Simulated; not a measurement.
# Eu2Os3B5, a composed functional +U: a self-consistent calculation at fixed positions

Program: an electronic-structure code (development build), plane waves with its own PAW datasets. The cell matches entry 1511542 of the Crystallography Open Database, at 0.978 times its volume per atom.

## Input

Lengths are in Å, energies in eV and positions fractional. Keys for the starting density, mixing and convergence are left out.

```yaml
crystal:
  lattice:
    - [6.58020926, 2.02021357, 0.0]
    - [6.58020926, -2.02021357, 0.0]
    - [5.9381972, 0.0, -5.27217681]
  atoms:
    - { symbol: Eu, position: [0.0527, 0.6183, 0.5611] }
    - { symbol: Eu, position: [0.3817, 0.9473, 0.4389] }
    - { symbol: Os, position: [0.868, 0.4004, 0.1359] }
    - { symbol: Os, position: [0.5996, 0.132, 0.8641] }
    - { symbol: B, position: [0.474, 0.47, 0.935] }
    - { symbol: B, position: [0.53, 0.526, 0.065] }
    - { symbol: Os, position: [0.0, 0.0, 0.0] }
    - { symbol: B, position: [0.733, 0.267, 0.5] }
    - { symbol: B, position: [0.358, 0.932, 0.023] }
    - { symbol: B, position: [0.068, 0.642, 0.977] }
kpoints:
  mp_grid: { grid: [5, 5, 4], shift: [0.0, 0.0, 0.0] }
magnetization:
  spin_polarized: false
scf:
  occupations: { method: fermi_dirac }
hamiltonian:
  pseudopotentials: { kind: paw }
  xc: { exchange: { rpbe: 0.19, pbe: 0.81 }, correlation: pbe }
  hubbard:
    projectors: all-electron-ortho-atomic
    sites:
      - { species: Eu, l: f, u_eff: 6.95 }
      - { species: Os, l: d, u_eff: 3.06 }
basis:
  ecutwfc: 420
```

## Result

- Free energy: -52456.6835 eV per cell, -5245.6684 eV per atom (its zero depends on the PAW datasets)
- Energy extrapolated to zero smearing: -52456.6240 eV per cell
- Valence electrons: 97
- k-points at the start of the run: 33
- Spin: not polarised

Electrons near each atom are the smooth valence density's integral over a sphere (radii in Å: Eu 1.40, Os 1.40, B 1.15). The spheres may overlap, only waves up to 11 Å⁻¹ are summed, and the values aren't ionic charges.

| Atom | Electrons |
|---|---|
| Eu 1 | 14.63 |
| Eu 2 | 14.63 |
| Os 3 | 15.49 |
| Os 4 | 15.49 |
| B 5 | 3.47 |
| B 6 | 3.47 |
| Os 7 | 15.30 |
| B 8 | 3.30 |
| B 9 | 3.28 |
| B 10 | 3.28 |

Eigenvalues of the Hubbard occupation matrices (for one spin):

- Eu 1 4f: 0.01 0.01 0.01 0.03 1.00 1.00 1.00
- Eu 2 4f: 0.01 0.01 0.01 0.03 1.00 1.00 1.00
- Os 3 5d: 0.62 0.68 0.69 0.71 0.73
- Os 4 5d: 0.62 0.68 0.69 0.71 0.73
- Os 7 5d: 0.58 0.63 0.72 0.75 0.79

Long-wave Fourier components of the smooth valence density, as its integral over the cell times exp(-iG·r), in electrons:

| h k l | d, Å | Re | Im |
|---|---|---|---|
| 1 1 1 | 6.532 | -6.76 | 0.00 |
| 0 0 1 | 5.272 | 11.9 | 0.00 |
| 1 1 0 | 4.369 | 2.65 | 0.00 |
| 1 1 2 | 3.880 | -2.78 | 0.00 |
| 0 1 0 | 3.667 | 8.60 | -2.97 |
| 1 0 0 | 3.667 | 8.60 | 2.97 |
| 0 1 1 | 3.584 | 5.12 | -11.0 |
| 1 0 1 | 3.584 | 5.12 | 11.0 |
| 2 2 2 | 3.266 | -3.29 | 0.00 |
| 2 2 1 | 2.940 | 13.6 | 0.00 |
| 1 2 1 | 2.915 | 12.0 | 32.5 |
| 2 1 1 | 2.915 | 12.0 | -32.5 |
| 1 2 2 | 2.792 | 5.52 | -7.98 |
| 2 1 2 | 2.792 | 5.52 | 7.98 |

This state isn't known to be the ground state.
